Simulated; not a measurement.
# Sn2O2Yb6, PBE: a self-consistent calculation at fixed positions

Program: an electronic-structure code (development build), plane waves with its own PAW datasets. The cell is strained, with displaced atoms. It was generated, and needn't be a real material.

## Input

Lengths are in Å, energies in eV and positions fractional. Keys for the starting density, mixing and convergence are left out.

```yaml
crystal:
  lattice:
    - [5.022331, 0.178302, -4.964966]
    - [0.064148, 4.942595, -0.114154]
    - [4.899154, -0.050006, 4.841789]
  atoms:
    - { symbol: Sn, position: [0.010826, 0.986303, 0.984228] }
    - { symbol: Sn, position: [0.508009, 0.999662, 0.489705] }
    - { symbol: O, position: [0.986476, 0.495163, 0.5134] }
    - { symbol: O, position: [0.496783, 0.466737, 0.0082] }
    - { symbol: Yb, position: [0.262283, 0.482425, 0.740873] }
    - { symbol: Yb, position: [0.775702, 0.500145, 0.237148] }
    - { symbol: Yb, position: [0.990926, 0.004014, 0.519114] }
    - { symbol: Yb, position: [0.492627, 0.948994, 0.004039] }
    - { symbol: Yb, position: [0.265821, 0.507098, 0.259788] }
    - { symbol: Yb, position: [0.760542, 0.529527, 0.739833] }
kpoints:
  mp_grid: { grid: [3, 4, 3], shift: [0.0, 0.0, 0.5] }
magnetization:
  spin_polarized: false
scf:
  occupations: { method: fermi_dirac }
  lower_state_search: "off"
hamiltonian:
  pseudopotentials: { kind: paw }
  xc: pbe
basis:
  ecutwfc: 420
```

## Result

- Free energy: -95963.1943 eV per cell, -9596.3194 eV per atom (its zero depends on the PAW datasets)
- Energy extrapolated to zero smearing: -95963.0417 eV per cell
- Valence electrons: 184
- k-points at the start of the run: 19
- Spin: not polarised

Electrons near each atom are the smooth valence density's integral over a sphere (radii in Å: Sn 1.40, O 0.95, Yb 1.40). The spheres may overlap, only waves up to 11 Å⁻¹ are summed, and the values aren't ionic charges.

| Atom | Electrons |
|---|---|
| Sn 1 | 12.27 |
| Sn 2 | 12.26 |
| O 3 | 5.65 |
| O 4 | 5.62 |
| Yb 5 | 22.06 |
| Yb 6 | 22.05 |
| Yb 7 | 22.08 |
| Yb 8 | 22.08 |
| Yb 9 | 22.07 |
| Yb 10 | 22.14 |

Long-wave Fourier components of the smooth valence density, as its integral over the cell times exp(-iG·r), in electrons:

| h k l | d, Å | Re | Im |
|---|---|---|---|
| 1 0 0 | 7.055 | 1.06 | 0.23 |
| 0 0 1 | 6.887 | -2.10 | 2.73 |
| 1 0 1 | 4.958 | -28.7 | 2.82 |
| 0 1 0 | 4.937 | -29.4 | 8.09 |
| 1 0 -1 | 4.898 | -28.0 | -5.34 |
| 1 1 0 | 4.145 | -4.58 | -4.38 |
| 0 1 -1 | 4.041 | 1.56 | 3.89 |
| 0 1 1 | 3.985 | 0.63 | 8.61 |
| 1 -1 0 | 3.952 | 4.26 | 4.43 |
| 1 1 -1 | 3.560 | -5.81 | -6.76 |
| 1 1 1 | 3.543 | -7.03 | -9.35 |
| 2 0 0 | 3.527 | -6.18 | 16.9 |
| 1 -1 1 | 3.456 | -7.04 | 9.12 |
| 0 0 2 | 3.443 | -7.74 | -8.43 |

This state isn't known to be the ground state.
